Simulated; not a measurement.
# Ba2YCu3O7, a composed functional: a self-consistent calculation at fixed positions

Program: an electronic-structure code (development build), plane waves with its own PAW datasets. The cell matches entry 1001452 of the Crystallography Open Database, at 1.035 times its volume per atom.

## Input

Lengths are in Å, energies in eV and positions fractional. Keys for the starting density, mixing and convergence are left out.

```yaml
crystal:
  lattice:
    - [3.85660788, 0.0, 0.0]
    - [0.0, 3.92518688, 0.0]
    - [0.0, 0.0, 11.76392851]
  atoms:
    - { symbol: Ba, position: [0.5, 0.5, 0.1826] }
    - { symbol: Ba, position: [0.5, 0.5, 0.8174] }
    - { symbol: "Y", position: [0.5, 0.5, 0.5] }
    - { symbol: Cu, position: [0.0, 0.0, 0.0] }
    - { symbol: Cu, position: [0.0, 0.0, 0.3542] }
    - { symbol: Cu, position: [0.0, 0.0, 0.6458] }
    - { symbol: O, position: [0.0, 0.0, 0.1595] }
    - { symbol: O, position: [0.0, 0.0, 0.8405] }
    - { symbol: O, position: [0.5, 0.0, 0.3773] }
    - { symbol: O, position: [0.5, 0.0, 0.6227] }
    - { symbol: O, position: [0.0, 0.5, 0.3769] }
    - { symbol: O, position: [0.0, 0.5, 0.6231] }
    - { symbol: O, position: [0.0, 0.5, 0.0] }
kpoints:
  mp_grid: { grid: [5, 5, 2], shift: [0.0, 0.5, 0.0] }
magnetization:
  spin_polarized: false
scf:
  occupations: { method: fermi_dirac }
  lower_state_search: "off"
hamiltonian:
  pseudopotentials: { kind: paw }
  xc: { exchange: slater, correlation: lyp }
basis:
  ecutwfc: 420
```

## Result

- Free energy: -38538.9681 eV per cell, -2964.5360 eV per atom (its zero depends on the PAW datasets)
- Energy extrapolated to zero smearing: -38538.8820 eV per cell
- Valence electrons: 130
- k-points at the start of the run: 18
- Spin: not polarised

Electrons near each atom are the smooth valence density's integral over a sphere (radii in Å: Ba 1.40, Y 1.40, Cu 1.40, O 0.95). The spheres may overlap, only waves up to 11 Å⁻¹ are summed, and the values aren't ionic charges.

| Atom | Electrons |
|---|---|
| Ba 1 | 7.35 |
| Ba 2 | 7.35 |
| Y 3 | 8.90 |
| Cu 4 | 19.23 |
| Cu 5 | 19.05 |
| Cu 6 | 19.05 |
| O 7 | 5.55 |
| O 8 | 5.55 |
| O 9 | 5.61 |
| O 10 | 5.61 |
| O 11 | 5.61 |
| O 12 | 5.61 |
| O 13 | 5.53 |

Long-wave Fourier components of the smooth valence density, as its integral over the cell times exp(-iG·r), in electrons:

| h k l | d, Å | Re | Im |
|---|---|---|---|
| 0 0 1 | 11.764 | -11.4 | 0.00 |
| 0 0 2 | 5.882 | 8.86 | 0.00 |
| 0 1 0 | 3.925 | 35.8 | 0.00 |
| 0 0 3 | 3.921 | 37.4 | 0.00 |
| 1 0 0 | 3.857 | 46.1 | 0.00 |
| 0 1 1 | 3.723 | -0.53 | 0.00 |
| 0 1 -1 | 3.723 | -0.53 | 0.00 |
| 1 0 1 | 3.665 | 9.54 | 0.00 |
| 1 0 -1 | 3.665 | 9.54 | 0.00 |
| 0 1 2 | 3.265 | -1.92 | 0.00 |
| 0 1 -2 | 3.265 | -1.92 | 0.00 |
| 1 0 2 | 3.225 | 7.33 | 0.00 |
| 1 0 -2 | 3.225 | 7.33 | 0.00 |
| 0 0 4 | 2.941 | -25.1 | 0.00 |

This state isn't known to be the ground state.
